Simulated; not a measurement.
# Ru2TbSi2, a composed functional: a self-consistent calculation at fixed positions

Program: an electronic-structure code (development build), plane waves with its own PAW datasets. The cell matches entry 1538172 of the Crystallography Open Database, at 1.031 times its volume per atom.

## Input

Lengths are in Å, energies in eV and positions fractional. Keys for the starting density, mixing and convergence are left out.

```yaml
crystal:
  lattice:
    - [0.0, 4.198456, 0.0]
    - [4.198456, 0.0, 0.0]
    - [2.099228, 2.099228, -4.835194]
  atoms:
    - { symbol: Ru, position: [0.75, 0.25, 0.5] }
    - { symbol: Ru, position: [0.25, 0.75, 0.5] }
    - { symbol: Tb, position: [0.0, 0.0, 0.0] }
    - { symbol: Si, position: [0.371, 0.371, 0.258] }
    - { symbol: Si, position: [0.629, 0.629, 0.742] }
kpoints:
  mp_grid: { grid: [5, 5, 4], shift: [0.0, 0.0, 0.0] }
magnetization:
  spin_polarized: false
scf:
  occupations: { method: fermi_dirac }
  lower_state_search: "off"
hamiltonian:
  pseudopotentials: { kind: paw }
  xc: { exchange: { rpw86: 0.7, pbe: 0.3 }, correlation: pbesol }
basis:
  ecutwfc: 420
```

## Result

- Free energy: -23126.8395 eV per cell, -4625.3679 eV per atom (its zero depends on the PAW datasets)
- Energy extrapolated to zero smearing: -23126.4455 eV per cell
- Valence electrons: 59
- k-points at the start of the run: 33
- Spin: not polarised

Electrons near each atom are the smooth valence density's integral over a sphere (radii in Å: Ru 1.40, Tb 1.40, Si 1.40). The spheres may overlap, only waves up to 11 Å⁻¹ are summed, and the values aren't ionic charges.

| Atom | Electrons |
|---|---|
| Ru 1 | 15.41 |
| Ru 2 | 15.41 |
| Tb 3 | 16.86 |
| Si 4 | 3.91 |
| Si 5 | 3.91 |

Long-wave Fourier components of the smooth valence density, as its integral over the cell times exp(-iG·r), in electrons:

| h k l | d, Å | Re | Im |
|---|---|---|---|
| 0 0 1 | 4.835 | -11.2 | 0.00 |
| 0 1 0 | 3.851 | 11.1 | 0.00 |
| 0 1 1 | 3.851 | 11.1 | 0.00 |
| 1 0 0 | 3.851 | 11.1 | 0.00 |
| 1 0 1 | 3.851 | 11.1 | 0.00 |
| 1 1 1 | 2.969 | -5.51 | 0.00 |
| 1 -1 0 | 2.969 | -5.51 | 0.00 |
| 0 1 2 | 2.557 | 11.1 | 0.00 |
| 0 1 -1 | 2.557 | 11.1 | 0.00 |
| 1 0 2 | 2.557 | 11.1 | 0.00 |
| 1 0 -1 | 2.557 | 11.1 | 0.00 |
| 1 1 0 | 2.530 | 26.1 | 0.00 |
| 1 1 2 | 2.530 | 26.1 | 0.00 |
| 1 -1 1 | 2.530 | 26.1 | 0.00 |

A later search on this cell and these settings reached a state 3.4 meV per atom lower, so the state above isn't the ground state.
